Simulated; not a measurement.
# Pb2O7N2Br2, RPBE: a self-consistent calculation at fixed positions

Program: an electronic-structure code (development build), plane waves with its own PAW datasets. The cell is a known structure type with other elements put in, at an estimated volume, with no exact symmetry. It was generated, and needn't be a real material.

## Input

Lengths are in Å, energies in eV and positions fractional. Keys for the starting density, mixing and convergence are left out.

```yaml
crystal:
  lattice:
    - [-5.53276941, -0.01965027, 0.00636465]
    - [-0.00604251, -0.0232491, 5.24517541]
    - [0.02559101, 7.99318504, 2.58692601]
  atoms:
    - { symbol: Pb, position: [0.002068, 0.121757, 0.755667] }
    - { symbol: Pb, position: [0.997295, 0.876361, 0.240972] }
    - { symbol: O, position: [0.500723, 0.292097, 0.763064] }
    - { symbol: O, position: [0.501577, 0.056837, 0.236495] }
    - { symbol: O, position: [0.284355, 0.672394, 0.623018] }
    - { symbol: O, position: [0.709463, 0.303348, 0.373786] }
    - { symbol: O, position: [0.715968, 0.677348, 0.624769] }
    - { symbol: O, position: [0.285949, 0.302873, 0.377409] }
    - { symbol: "N", position: [0.503149, 0.547286, 0.680379] }
    - { symbol: "N", position: [0.502595, 0.231093, 0.321322] }
    - { symbol: Br, position: [0.750959, 0.76179, 0.999195] }
    - { symbol: Br, position: [0.25056, 0.762896, 0.996761] }
    - { symbol: O, position: [0.001802, 0.279287, 0.003347] }
kpoints:
  mp_grid: { grid: [3, 4, 3], shift: [0.5, 0.5, 0.5] }
magnetization:
  spin_polarized: false
scf:
  occupations: { method: methfessel_paxton, width: 0.0425 }
  lower_state_search: "off"
hamiltonian:
  pseudopotentials: { kind: paw }
  xc: rpbe
basis:
  ecutwfc: 420
```

## Result

- Free energy: -34163.8491 eV per cell, -2627.9884 eV per atom (its zero depends on the PAW datasets)
- Energy extrapolated to zero smearing: -34163.8484 eV per cell
- Valence electrons: 94
- k-points at the start of the run: 18
- Spin: not polarised

Electrons near each atom are the smooth valence density's integral over a sphere (radii in Å: Pb 1.40, O 0.95, N 1.02, Br 1.40). The spheres may overlap, only waves up to 11 Å⁻¹ are summed, and the values aren't ionic charges.

| Atom | Electrons |
|---|---|
| Pb 1 | 11.83 |
| Pb 2 | 11.85 |
| O 3 | 5.82 |
| O 4 | 5.81 |
| O 5 | 5.68 |
| O 6 | 5.79 |
| O 7 | 5.70 |
| O 8 | 5.69 |
| N 9 | 5.80 |
| N 10 | 5.92 |
| Br 11 | 6.07 |
| Br 12 | 6.07 |
| O 13 | 5.39 |

Long-wave Fourier components of the smooth valence density, as its integral over the cell times exp(-iG·r), in electrons:

| h k l | d, Å | Re | Im |
|---|---|---|---|
| 0 0 1 | 8.004 | -0.24 | 0.03 |
| 1 0 0 | 5.533 | 3.56 | 0.14 |
| 0 1 0 | 4.997 | 6.86 | -5.97 |
| 0 1 1 | 4.971 | 7.46 | -5.59 |
| 1 0 -1 | 4.566 | 11.8 | -0.01 |
| 1 0 1 | 4.536 | 12.6 | 0.13 |
| 0 0 2 | 4.002 | -19.5 | -0.37 |
| 0 1 -1 | 3.757 | 8.78 | 13.7 |
| 0 1 2 | 3.724 | 8.20 | 13.4 |
| 1 1 0 | 3.717 | 12.9 | 4.55 |
| 1 -1 0 | 3.700 | 13.4 | -4.29 |
| 1 -1 -1 | 3.698 | 12.8 | -4.17 |
| 1 1 1 | 3.698 | 13.3 | 3.75 |
| 1 0 -2 | 3.254 | 1.44 | 0.25 |

This state isn't known to be the ground state.
